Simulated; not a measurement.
# KVF3, r2SCANh: a self-consistent calculation at fixed positions

Program: an electronic-structure code (development build), plane waves with its own PAW datasets. The cell is a known structure type with other elements put in, at an estimated volume. It was generated, and needn't be a real material.

## Input

Lengths are in Å, energies in eV and positions fractional. Keys for the starting density, mixing and convergence are left out.

```yaml
crystal:
  lattice:
    - [3.954964, 0.0, 0.0]
    - [0.0, 3.954964, 0.0]
    - [0.0, 0.0, 3.954964]
  atoms:
    - { symbol: K, position: [0.5, 0.5, 0.5] }
    - { symbol: V, position: [0.0, 0.0, 0.0], spin: 2.0 }
    - { symbol: F, position: [0.5, 0.0, 0.0] }
    - { symbol: F, position: [0.0, 0.5, 0.0] }
    - { symbol: F, position: [0.0, 0.0, 0.5] }
kpoints:
  mp_grid: { grid: [3, 3, 3], shift: [0, 0, 0] }
magnetization:
  spin_polarized: true
scf:
  occupations: { method: fermi_dirac }
hamiltonian:
  pseudopotentials: { kind: paw }
  xc: r2scanh
basis:
  ecutwfc: 500
```

## Result

The hybrid ran on the mesh above. Its free energy and density were then corrected to a 5×5×5 mesh, by adding the change that an r2SCAN run showed between the two meshes.

- Free energy: -6894.4444 eV per cell, -1378.8889 eV per atom (its zero depends on the PAW datasets)
- Valence electrons: 43
- k-points at the start of the run: 4
- Spin: collinear
- Total spin moment of the cell: about 3.0 μB

Electrons near each atom are the smooth valence density's integral over a sphere (radii in Å: K 1.40, V 1.40, F 0.96). The spheres may overlap, only waves up to 11 Å⁻¹ are summed, and the values aren't ionic charges. The spin moments are the program's own, from other spheres that don't overlap.

| Atom | Electrons | Spin moment, μB |
|---|---|---|
| K 1 | 7.87 | 0.00 |
| V 2 | 12.93 | 2.18 |
| F 3 | 6.83 | 0.04 |
| F 4 | 6.83 | 0.04 |
| F 5 | 6.83 | 0.04 |

Long-wave Fourier components of the smooth valence density, as its integral over the cell times exp(-iG·r), in electrons:

| h k l | d, Å | Re | Im |
|---|---|---|---|
| 0 0 1 | 3.955 | 9.79 | 0.00 |
| 0 1 0 | 3.955 | 9.79 | 0.00 |
| 1 0 0 | 3.955 | 9.79 | 0.00 |
| 0 1 1 | 2.797 | 7.42 | 0.00 |
| 0 1 -1 | 2.797 | 7.42 | 0.00 |
| 1 0 1 | 2.797 | 7.42 | 0.00 |
| 1 0 -1 | 2.797 | 7.42 | 0.00 |
| 1 1 0 | 2.797 | 7.42 | 0.00 |
| 1 -1 0 | 2.797 | 7.42 | 0.00 |
| 1 1 1 | 2.283 | -10.6 | 0.00 |
| 1 1 -1 | 2.283 | -10.6 | 0.00 |
| 1 -1 1 | 2.283 | -10.6 | 0.00 |
| 1 -1 -1 | 2.283 | -10.6 | 0.00 |
| 0 0 2 | 1.978 | 20.6 | 0.00 |

This state isn't known to be the ground state. A hybrid can settle in a wrong state on a partly filled d or f shell, so these values are doubtful.
